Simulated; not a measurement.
# SiCs2, PBE: a self-consistent calculation at fixed positions

Program: an electronic-structure code (development build), plane waves with its own PAW datasets. The cell is a known structure type with other elements put in, then strained and with its atoms displaced. It was generated, and needn't be a real material.

## Input

Lengths are in Å, energies in eV and positions fractional. Keys for the starting density, mixing and convergence are left out.

```yaml
crystal:
  lattice:
    - [-0.005947, 4.051096, 4.162618]
    - [4.135913, -0.001081, 4.157752]
    - [4.167671, 4.077988, -0.032839]
  atoms:
    - { symbol: Si, position: [0.016045, 0.034368, 0.940798] }
    - { symbol: Cs, position: [0.258261, 0.23329, 0.262938] }
    - { symbol: Cs, position: [0.778514, 0.74926, 0.736934] }
kpoints:
  mp_grid: { grid: [4, 4, 4], shift: [0.0, 0.5, 0.5] }
magnetization:
  spin_polarized: false
scf:
  occupations: { method: fermi_dirac }
  lower_state_search: "off"
hamiltonian:
  pseudopotentials: { kind: paw }
  xc: pbe
basis:
  ecutwfc: 420
```

## Result

- Free energy: -11975.5911 eV per cell, -3991.8637 eV per atom (its zero depends on the PAW datasets)
- Energy extrapolated to zero smearing: -11975.4978 eV per cell
- Valence electrons: 22
- k-points at the start of the run: 32
- Spin: not polarised

Electrons near each atom are the smooth valence density's integral over a sphere (radii in Å: Si 1.40, Cs 1.40). The spheres may overlap, only waves up to 11 Å⁻¹ are summed, and the values aren't ionic charges.

| Atom | Electrons |
|---|---|
| Si 1 | 2.91 |
| Cs 2 | 6.70 |
| Cs 3 | 6.70 |

Long-wave Fourier components of the smooth valence density, as its integral over the cell times exp(-iG·r), in electrons:

| h k l | d, Å | Re | Im |
|---|---|---|---|
| 0 0 1 | 4.806 | 1.56 | 1.00 |
| 1 0 0 | 4.763 | 3.29 | -0.34 |
| 0 1 0 | 4.757 | 3.11 | -0.56 |
| 1 1 1 | 4.755 | 2.25 | 0.18 |
| 1 1 0 | 4.176 | -7.65 | -0.05 |
| 0 1 1 | 4.155 | -7.60 | -0.22 |
| 1 0 1 | 4.065 | -7.45 | 1.61 |
| 1 0 -1 | 2.959 | 6.51 | -1.10 |
| 1 2 1 | 2.932 | 6.55 | -0.18 |
| 0 1 -1 | 2.923 | 6.32 | -0.21 |
| 1 1 2 | 2.915 | 6.39 | 0.05 |
| 2 1 1 | 2.903 | 6.32 | -1.01 |
| 1 -1 0 | 2.897 | 6.30 | -0.83 |
| 1 1 -1 | 2.523 | 1.07 | -0.35 |

This state isn't known to be the ground state.
